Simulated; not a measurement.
# AuTb2B4Os6, r2SCAN: a self-consistent calculation at fixed positions

Program: an electronic-structure code (development build), plane waves with its own PAW datasets. The cell is a known structure type with other elements put in, at an estimated volume. It was generated, and needn't be a real material.

## Input

Lengths are in Å, energies in eV and positions fractional. Keys for the starting density, mixing and convergence are left out.

```yaml
crystal:
  lattice:
    - [1.944074, 3.367234, 0.0]
    - [-1.944074, 3.367234, 0.0]
    - [0.0, -2.244823, 15.629911]
  atoms:
    - { symbol: Au, position: [0.0, 0.0, 0.0] }
    - { symbol: Tb, position: [0.43416, 0.43426, 0.30258] }
    - { symbol: Tb, position: [0.56584, 0.56574, 0.69742] }
    - { symbol: B, position: [0.13521, 0.13521, 0.40563] }
    - { symbol: B, position: [0.86479, 0.86479, 0.59437] }
    - { symbol: Os, position: [0.68281, 0.68271, 0.04833] }
    - { symbol: Os, position: [0.31719, 0.31729, 0.95167] }
    - { symbol: Os, position: [0.81467, 0.81457, 0.44391] }
    - { symbol: Os, position: [0.18533, 0.18543, 0.55609] }
    - { symbol: B, position: [0.73393, 0.73383, 0.20169] }
    - { symbol: B, position: [0.26607, 0.26617, 0.79831] }
    - { symbol: Os, position: [0.05152, 0.05152, 0.15456] }
    - { symbol: Os, position: [0.94848, 0.94848, 0.84544] }
kpoints:
  mp_grid: { grid: [5, 5, 2], shift: [0.5, 0.5, 0.5] }
magnetization:
  spin_polarized: false
scf:
  occupations: { method: fermi_dirac }
  lower_state_search: standard
hamiltonian:
  pseudopotentials: { kind: paw }
  xc: r2scan
basis:
  ecutwfc: 500
```

## Result

- Free energy: -102068.9391 eV per cell, -7851.4569 eV per atom (its zero depends on the PAW datasets)
- Energy extrapolated to zero smearing: -102068.7460 eV per cell
- Valence electrons: 165
- k-points at the start of the run: 25
- Spin: not polarised

Electrons near each atom are the smooth valence density's integral over a sphere (radii in Å: Au 1.40, Tb 1.40, B 1.15, Os 1.40). The spheres may overlap, only waves up to 11 Å⁻¹ are summed, and the values aren't ionic charges.

| Atom | Electrons |
|---|---|
| Au 1 | 19.54 |
| Tb 2 | 16.79 |
| Tb 3 | 16.79 |
| B 4 | 2.76 |
| B 5 | 2.76 |
| Os 6 | 15.47 |
| Os 7 | 15.47 |
| Os 8 | 14.77 |
| Os 9 | 14.77 |
| B 10 | 2.70 |
| B 11 | 2.70 |
| Os 12 | 14.90 |
| Os 13 | 14.90 |

Long-wave Fourier components of the smooth valence density, as its integral over the cell times exp(-iG·r), in electrons:

| h k l | d, Å | Re | Im |
|---|---|---|---|
| 0 0 1 | 15.630 | 21.6 | 0.00 |
| 0 0 2 | 7.815 | 23.3 | 0.00 |
| 0 0 3 | 5.210 | 17.2 | 0.00 |
| 0 0 4 | 3.908 | 14.2 | 0.00 |
| 0 1 0 | 3.359 | 10.4 | 0.00 |
| 1 0 0 | 3.359 | 10.4 | 0.00 |
| 1 1 -1 | 3.359 | 10.4 | 0.00 |
| 0 1 -1 | 3.333 | 14.8 | 0.00 |
| 1 0 -1 | 3.333 | 14.9 | 0.00 |
| 1 1 0 | 3.333 | 14.8 | 0.00 |
| 0 1 1 | 3.236 | 12.2 | 0.00 |
| 1 0 1 | 3.236 | 12.2 | 0.00 |
| 1 1 -2 | 3.236 | 12.2 | 0.00 |
| 0 1 -2 | 3.169 | 20.7 | 0.00 |

This state isn't known to be the ground state.
